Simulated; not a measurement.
# Ca4S4, PBE: a self-consistent calculation at fixed positions

Program: an electronic-structure code (development build), plane waves with its own PAW datasets. The cell is strained, with displaced atoms. It was generated, and needn't be a real material.

## Input

Lengths are in Å, energies in eV and positions fractional. Keys for the starting density, mixing and convergence are left out.

```yaml
crystal:
  lattice:
    - [-2.860453, 0.024445, 2.864312]
    - [2.961923, -5.743118, 2.916892]
    - [2.90423, 5.734315, 2.956979]
  atoms:
    - { symbol: Ca, position: [0.997789, 0.00396, 0.009896] }
    - { symbol: Ca, position: [0.020151, 0.498253, 0.506628] }
    - { symbol: Ca, position: [0.529168, 0.015931, 0.489513] }
    - { symbol: Ca, position: [0.533176, 0.510385, 0.988276] }
    - { symbol: S, position: [0.954366, 0.235227, 0.756709] }
    - { symbol: S, position: [0.981616, 0.745778, 0.243582] }
    - { symbol: S, position: [0.516614, 0.237276, 0.263361] }
    - { symbol: S, position: [0.517981, 0.739975, 0.734829] }
kpoints:
  mp_grid: { grid: [5, 3, 3], shift: [0.5, 0.5, 0.5] }
magnetization:
  spin_polarized: false
scf:
  occupations: { method: cold, width: 0.0213 }
  lower_state_search: "off"
hamiltonian:
  pseudopotentials: { kind: paw }
  xc: pbe
basis:
  ecutwfc: 420
```

## Result

- Free energy: -10892.5261 eV per cell, -1361.5658 eV per atom (its zero depends on the PAW datasets)
- Energy extrapolated to zero smearing: -10892.5261 eV per cell
- Valence electrons: 64
- k-points at the start of the run: 23
- Spin: not polarised

Electrons near each atom are the smooth valence density's integral over a sphere (radii in Å: Ca 1.40, S 1.32). The spheres may overlap, only waves up to 11 Å⁻¹ are summed, and the values aren't ionic charges.

| Atom | Electrons |
|---|---|
| Ca 1 | 8.42 |
| Ca 2 | 8.42 |
| Ca 3 | 8.50 |
| Ca 4 | 8.44 |
| S 5 | 5.39 |
| S 6 | 5.37 |
| S 7 | 5.40 |
| S 8 | 5.37 |

Long-wave Fourier components of the smooth valence density, as its integral over the cell times exp(-iG·r), in electrons:

| h k l | d, Å | Re | Im |
|---|---|---|---|
| 0 1 0 | 6.733 | 0.42 | -0.55 |
| 0 0 1 | 6.719 | -0.54 | -0.11 |
| 0 1 -1 | 5.738 | 0.12 | 3.27 |
| 0 1 1 | 4.151 | 0.00 | -0.80 |
| 1 0 0 | 4.048 | 0.04 | 4.45 |
| 1 0 1 | 3.480 | 0.40 | 0.75 |
| 1 -1 0 | 3.478 | -0.39 | 0.68 |
| 0 2 -1 | 3.477 | 0.08 | 0.07 |
| 0 1 -2 | 3.472 | -2.11 | -0.21 |
| 1 1 0 | 3.460 | 0.75 | 0.93 |
| 1 0 -1 | 3.455 | 1.56 | 1.30 |
| 0 2 0 | 3.367 | 11.5 | -3.94 |
| 0 0 2 | 3.360 | 11.5 | 0.38 |
| 1 -1 1 | 3.327 | 11.6 | -1.55 |

This state isn't known to be the ground state.
